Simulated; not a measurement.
# Ru3TmB2, PBE: a self-consistent calculation at fixed positions

Program: an electronic-structure code (development build), plane waves with its own PAW datasets. The cell is disordered. It was generated, and needn't be a real material.

## Input

Lengths are in Å, energies in eV and positions fractional. Keys for the starting density, mixing and convergence are left out.

```yaml
crystal:
  lattice:
    - [4.506314, -0.788224, 0.179714]
    - [0.099414, 4.483915, 0.260037]
    - [0.387899, -1.720036, 4.331236]
  atoms:
    - { symbol: Ru, position: [0.838016, 0.371296, 0.359247] }
    - { symbol: Ru, position: [0.755029, 0.659297, 0.004071] }
    - { symbol: Ru, position: [0.713324, 0.944087, 0.627382] }
    - { symbol: Tm, position: [0.266549, 0.342568, 0.700293] }
    - { symbol: B, position: [0.251391, 0.148766, 0.13812] }
    - { symbol: B, position: [0.183501, 0.755569, 0.188405] }
kpoints:
  mp_grid: { grid: [4, 4, 4], shift: [0.0, 0.0, 0.5] }
magnetization:
  spin_polarized: false
scf:
  occupations: { method: fermi_dirac }
  lower_state_search: "off"
hamiltonian:
  pseudopotentials: { kind: paw }
  xc: pbe
basis:
  ecutwfc: 420
```

## Result

- Free energy: -30855.0506 eV per cell, -5142.5084 eV per atom (its zero depends on the PAW datasets)
- Energy extrapolated to zero smearing: -30854.8310 eV per cell
- Valence electrons: 77
- k-points at the start of the run: 32
- Spin: not polarised

Electrons near each atom are the smooth valence density's integral over a sphere (radii in Å: Ru 1.40, Tm 1.40, B 1.15). The spheres may overlap, only waves up to 11 Å⁻¹ are summed, and the values aren't ionic charges.

| Atom | Electrons |
|---|---|
| Ru 1 | 15.31 |
| Ru 2 | 15.18 |
| Ru 3 | 15.12 |
| Tm 4 | 21.22 |
| B 5 | 2.63 |
| B 6 | 2.67 |

Long-wave Fourier components of the smooth valence density, as its integral over the cell times exp(-iG·r), in electrons:

| h k l | d, Å | Re | Im |
|---|---|---|---|
| 1 0 0 | 4.481 | 3.04 | 12.7 |
| 0 0 1 | 4.397 | -7.78 | 13.4 |
| 0 1 0 | 4.248 | -12.5 | -9.48 |
| 0 1 -1 | 3.633 | -10.5 | 12.4 |
| 1 0 1 | 3.392 | 12.4 | -7.12 |
| 1 -1 0 | 3.245 | 14.1 | 8.25 |
| 1 -1 1 | 3.151 | -7.71 | 7.83 |
| 1 1 0 | 2.943 | -22.9 | 3.45 |
| 1 0 -1 | 2.934 | -13.1 | 8.74 |
| 0 1 1 | 2.687 | 1.64 | 15.1 |
| 1 1 -1 | 2.578 | 18.0 | 8.42 |
| 1 1 1 | 2.332 | -19.5 | -20.2 |
| 1 -1 -1 | 2.278 | 18.6 | -27.1 |
| 2 0 0 | 2.240 | -29.5 | 5.64 |

This state isn't known to be the ground state.
